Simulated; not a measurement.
# F12Sb2Ba, PBE: a self-consistent calculation at fixed positions

Program: an electronic-structure code (development build), plane waves with its own PAW datasets. The cell is disordered. It was generated, and needn't be a real material.

## Input

Lengths are in Å, energies in eV and positions fractional. Keys for the starting density, mixing and convergence are left out.

```yaml
crystal:
  lattice:
    - [4.948454, 0.133601, -0.448907]
    - [0.603128, 5.344143, 0.814614]
    - [-0.345166, -0.757334, 6.595816]
  atoms:
    - { symbol: F, position: [0.915776, 0.486361, 0.932392] }
    - { symbol: Sb, position: [0.482484, 0.447576, 0.75208] }
    - { symbol: Sb, position: [0.888328, 0.396313, 0.472139] }
    - { symbol: F, position: [0.339653, 0.423934, 0.398939] }
    - { symbol: F, position: [0.531505, 0.13943, 0.34577] }
    - { symbol: F, position: [0.545701, 0.740903, 0.493142] }
    - { symbol: F, position: [0.982653, 0.97816, 0.745271] }
    - { symbol: F, position: [0.099696, 0.259816, 0.805284] }
    - { symbol: F, position: [0.10597, 0.72961, 0.606094] }
    - { symbol: F, position: [0.80315, 0.719575, 0.716208] }
    - { symbol: F, position: [0.528769, 0.457356, 0.193765] }
    - { symbol: F, position: [0.650381, 0.077535, 0.610078] }
    - { symbol: F, position: [0.336211, 0.265661, 0.034545] }
    - { symbol: Ba, position: [0.040207, 0.891604, 0.182512] }
    - { symbol: F, position: [0.37623, 0.035723, 0.748176] }
kpoints:
  mp_grid: { grid: [4, 4, 3], shift: [0.0, 0.5, 0.5] }
magnetization:
  spin_polarized: false
scf:
  occupations: { method: fermi_dirac }
  lower_state_search: "off"
hamiltonian:
  pseudopotentials: { kind: paw }
  xc: pbe
basis:
  ecutwfc: 420
```

## Result

- Free energy: -28588.1062 eV per cell, -1905.8737 eV per atom (its zero depends on the PAW datasets)
- Energy extrapolated to zero smearing: -28587.9317 eV per cell
- Valence electrons: 124
- k-points at the start of the run: 24
- Spin: not polarised

Electrons near each atom are the smooth valence density's integral over a sphere (radii in Å: F 0.96, Sb 1.40, Ba 1.40). The spheres may overlap, only waves up to 11 Å⁻¹ are summed, and the values aren't ionic charges.

| Atom | Electrons |
|---|---|
| F 1 | 6.69 |
| Sb 2 | 12.79 |
| Sb 3 | 12.80 |
| F 4 | 6.73 |
| F 5 | 6.67 |
| F 6 | 6.67 |
| F 7 | 6.66 |
| F 8 | 6.70 |
| F 9 | 6.74 |
| F 10 | 6.73 |
| F 11 | 6.67 |
| F 12 | 6.66 |
| F 13 | 6.66 |
| Ba 14 | 7.27 |
| F 15 | 6.64 |

Long-wave Fourier components of the smooth valence density, as the integral over the cell of the density times exp(-iG·r), in electrons:

| h k l | d, Å | Re | Im |
|---|---|---|---|
| 0 0 1 | 6.570 | -20.1 | 23.4 |
| 0 1 0 | 5.391 | -15.4 | -14.4 |
| 1 0 0 | 4.877 | -6.40 | 0.93 |
| 0 1 1 | 4.273 | -3.39 | -2.35 |
| 1 0 -1 | 4.230 | 7.32 | -18.6 |
| 0 1 -1 | 4.070 | 4.70 | -10.8 |
| 1 1 0 | 3.874 | -2.71 | 7.92 |
| 1 0 1 | 3.663 | 3.89 | -1.59 |
| 1 1 -1 | 3.466 | -6.70 | 4.49 |
| 1 -1 0 | 3.405 | 11.1 | -13.2 |
| 0 0 2 | 3.285 | -11.5 | -0.32 |
| 1 1 1 | 3.222 | 1.36 | -6.98 |
| 1 -1 -1 | 3.206 | 15.3 | -14.2 |
| 1 0 -2 | 2.936 | 4.91 | 3.89 |

This state isn't known to be the ground state.
